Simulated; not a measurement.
# Pr2Ru2Si2, r2SCAN: a self-consistent calculation at fixed positions

Program: an electronic-structure code (development build), plane waves with its own PAW datasets. The cell is a known structure type with other elements put in, at an estimated volume. It was generated, and needn't be a real material.

## Input

Lengths are in Å, energies in eV and positions fractional. Keys for the starting density, mixing and convergence are left out.

```yaml
crystal:
  lattice:
    - [2.18556719, 3.78550752, 0.0]
    - [-2.18556719, 3.78550752, 0.0]
    - [0.0, 0.0, 7.56745971]
  atoms:
    - { symbol: Pr, position: [0.0, 0.0, 0.0] }
    - { symbol: Pr, position: [0.0, 0.0, 0.5] }
    - { symbol: Ru, position: [0.3333, 0.3334, 0.25] }
    - { symbol: Ru, position: [0.6666, 0.6667, 0.75] }
    - { symbol: Si, position: [0.3333, 0.3334, 0.75] }
    - { symbol: Si, position: [0.6666, 0.6667, 0.25] }
kpoints:
  mp_grid: { grid: [5, 5, 3], shift: [0.0, 0.0, 0.5] }
magnetization:
  spin_polarized: false
scf:
  occupations: { method: fermi_dirac }
  lower_state_search: standard
hamiltonian:
  pseudopotentials: { kind: paw }
  xc: r2scan
basis:
  ecutwfc: 500
```

## Result

- Free energy: -26958.4086 eV per cell, -4493.0681 eV per atom (its zero depends on the PAW datasets)
- Energy extrapolated to zero smearing: -26958.1426 eV per cell
- Valence electrons: 66
- k-points at the start of the run: 18
- Spin: not polarised

Electrons near each atom are the smooth valence density's integral over a sphere (radii in Å: Pr 1.40, Ru 1.40, Si 1.40). The spheres may overlap, only waves up to 11 Å⁻¹ are summed, and the values aren't ionic charges.

| Atom | Electrons |
|---|---|
| Pr 1 | 10.40 |
| Pr 2 | 10.40 |
| Ru 3 | 15.18 |
| Ru 4 | 15.18 |
| Si 5 | 3.44 |
| Si 6 | 3.44 |

Long-wave Fourier components of the smooth valence density, as its integral over the cell times exp(-iG·r), in electrons:

| h k l | d, Å | Re | Im |
|---|---|---|---|
| 0 1 0 | 3.785 | 1.35 | 0.00 |
| 1 0 0 | 3.785 | 1.35 | 0.00 |
| 1 1 0 | 3.785 | 1.36 | 0.00 |
| 0 0 2 | 3.784 | -12.2 | 0.00 |
| 0 1 1 | 3.385 | -16.1 | 0.01 |
| 0 1 -1 | 3.385 | 16.1 | -0.01 |
| 1 0 1 | 3.385 | -16.1 | -0.01 |
| 1 0 -1 | 3.385 | 16.1 | 0.01 |
| 1 1 1 | 3.385 | 16.1 | 0.00 |
| 1 1 -1 | 3.385 | -16.1 | 0.00 |
| 0 1 2 | 2.676 | 18.5 | 0.00 |
| 0 1 -2 | 2.676 | 18.5 | 0.00 |
| 1 0 2 | 2.676 | 18.5 | 0.00 |
| 1 0 -2 | 2.676 | 18.5 | 0.00 |

This state isn't known to be the ground state.
